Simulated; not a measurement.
# Pb3Ba2, PBE: a self-consistent calculation at fixed positions

Program: an electronic-structure code (development build), plane waves with its own PAW datasets. The cell is a known structure type with other elements put in, at an estimated volume. It was generated, and needn't be a real material.

## Input

Lengths are in Å, energies in eV and positions fractional. Keys for the starting density, mixing and convergence are left out.

```yaml
crystal:
  lattice:
    - [-2.389177, 3.961137, 4.949314]
    - [4.778354, 0.0, 0.0]
    - [2.389177, 3.961137, -4.949314]
  atoms:
    - { symbol: Pb, position: [0.0, 0.0, 0.0] }
    - { symbol: Pb, position: [0.7032, 0.5, 0.7032] }
    - { symbol: Pb, position: [0.2968, 0.5, 0.2968] }
    - { symbol: Ba, position: [0.7245, 0.2245, 0.2755] }
    - { symbol: Ba, position: [0.2755, 0.7755, 0.7245] }
kpoints:
  mp_grid: { grid: [3, 4, 3], shift: [0.5, 0.5, 0.5] }
magnetization:
  spin_polarized: false
scf:
  occupations: { method: fermi_dirac }
  lower_state_search: "off"
hamiltonian:
  pseudopotentials: { kind: paw }
  xc: pbe
basis:
  ecutwfc: 420
```

## Result

- Free energy: -47620.3189 eV per cell, -9524.0638 eV per atom (its zero depends on the PAW datasets)
- Energy extrapolated to zero smearing: -47620.2175 eV per cell
- Valence electrons: 62
- k-points at the start of the run: 12
- Spin: not polarised

Electrons near each atom are the smooth valence density's integral over a sphere (radii in Å: Pb 1.40, Ba 1.40). The spheres may overlap, only waves up to 11 Å⁻¹ are summed, and the values aren't ionic charges.

| Atom | Electrons |
|---|---|
| Pb 1 | 12.02 |
| Pb 2 | 12.08 |
| Pb 3 | 12.08 |
| Ba 4 | 7.38 |
| Ba 5 | 7.38 |

Long-wave Fourier components of the smooth valence density, as its integral over the cell times exp(-iG·r), in electrons:

| h k l | d, Å | Re | Im |
|---|---|---|---|
| 0 0 1 | 6.185 | 2.62 | 0.00 |
| 1 0 0 | 6.185 | 2.62 | 0.00 |
| 1 0 -1 | 4.949 | 20.4 | 0.00 |
| 0 1 0 | 4.303 | -8.34 | 0.00 |
| 1 -1 -1 | 4.303 | -8.35 | 0.00 |
| 0 1 1 | 4.092 | 4.85 | 0.00 |
| 1 -1 0 | 4.092 | 4.85 | 0.00 |
| 1 0 1 | 3.961 | 3.88 | 0.00 |
| 0 1 -1 | 3.154 | 19.4 | 0.00 |
| 1 1 0 | 3.154 | 19.4 | 0.00 |
| 1 -1 -2 | 3.154 | 19.4 | 0.00 |
| 2 -1 -1 | 3.154 | 19.4 | 0.00 |
| 0 0 2 | 3.093 | -12.0 | 0.00 |
| 2 0 0 | 3.093 | -12.0 | 0.00 |

This state isn't known to be the ground state.
